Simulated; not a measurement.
# COSF4, a composed functional: a self-consistent calculation at fixed positions

Program: an electronic-structure code (development build), plane waves with its own PAW datasets. The system is an isolated atom, molecule or cluster in a periodic box.

## Input

Lengths are in Å, energies in eV and positions fractional. Keys for the starting density, mixing and convergence are left out.

```yaml
crystal:
  lattice:
    - [13.877876, 0.0, 0.0]
    - [0.0, 14.695134, 0.0]
    - [0.0, 0.0, 12.871988]
  atoms:
    - { symbol: C, position: [0.537684265, 0.560526488, 0.51457097] }
    - { symbol: O, position: [0.463516821, 0.545213041, 0.57458574] }
    - { symbol: S, position: [0.394579649, 0.456053665, 0.521426248] }
    - { symbol: F, position: [0.605420351, 0.494526261, 0.487779213] }
    - { symbol: F, position: [0.511248454, 0.596082632, 0.42541426] }
    - { symbol: F, position: [0.600286923, 0.627364588, 0.553915646] }
    - { symbol: F, position: [0.466081669, 0.372635412, 0.566760941] }
kpoints:
  mp_grid: { grid: [1, 1, 1], shift: [0.0, 0.0, 0.0] }
magnetization:
  spin_polarized: false
scf:
  occupations: { method: gaussian, width: 0.0767 }
  lower_state_search: "off"
hamiltonian:
  pseudopotentials: { kind: paw }
  xc: { exchange: rpw86, correlation: pbe }
basis:
  ecutwfc: 420
```

## Result

- Free energy: -4999.6434 eV per cell, -714.2348 eV per atom (its zero depends on the PAW datasets)
- Energy extrapolated to zero smearing: -4999.6434 eV per cell
- Valence electrons: 44
- k-points at the start of the run: 1
- Spin: not polarised

Electrons near each atom are the smooth valence density's integral over a sphere (radii in Å: C 1.06, O 0.95, S 1.32, F 0.96). The spheres may overlap, only waves up to 11 Å⁻¹ are summed, and the values aren't ionic charges.

| Atom | Electrons |
|---|---|
| C 1 | 5.94 |
| O 2 | 5.94 |
| S 3 | 5.70 |
| F 4 | 6.80 |
| F 5 | 6.90 |
| F 6 | 6.79 |
| F 7 | 6.68 |

Long-wave Fourier components of the smooth valence density, as its integral over the cell times exp(-iG·r), in electrons:

| h k l | d, Å | Re | Im |
|---|---|---|---|
| 0 1 0 | 14.695 | -37.0 | 5.26 |
| 1 0 0 | 13.878 | -38.7 | 3.58 |
| 0 0 1 | 12.872 | -40.5 | 5.26 |
| 1 1 0 | 10.090 | 27.5 | -7.44 |
| 1 -1 0 | 10.090 | 37.4 | 1.80 |
| 0 1 1 | 9.683 | 35.6 | -8.74 |
| 0 1 -1 | 9.683 | 32.7 | -0.75 |
| 1 0 1 | 9.438 | 36.3 | -8.13 |
| 1 0 -1 | 9.438 | 34.7 | 0.89 |
| 1 1 1 | 7.941 | -27.8 | 9.25 |
| 1 1 -1 | 7.941 | -22.7 | 4.87 |
| 1 -1 1 | 7.941 | -33.6 | 3.45 |
| 1 -1 -1 | 7.941 | -35.1 | -5.94 |
| 0 2 0 | 7.348 | 20.2 | -8.61 |

This state isn't known to be the ground state.
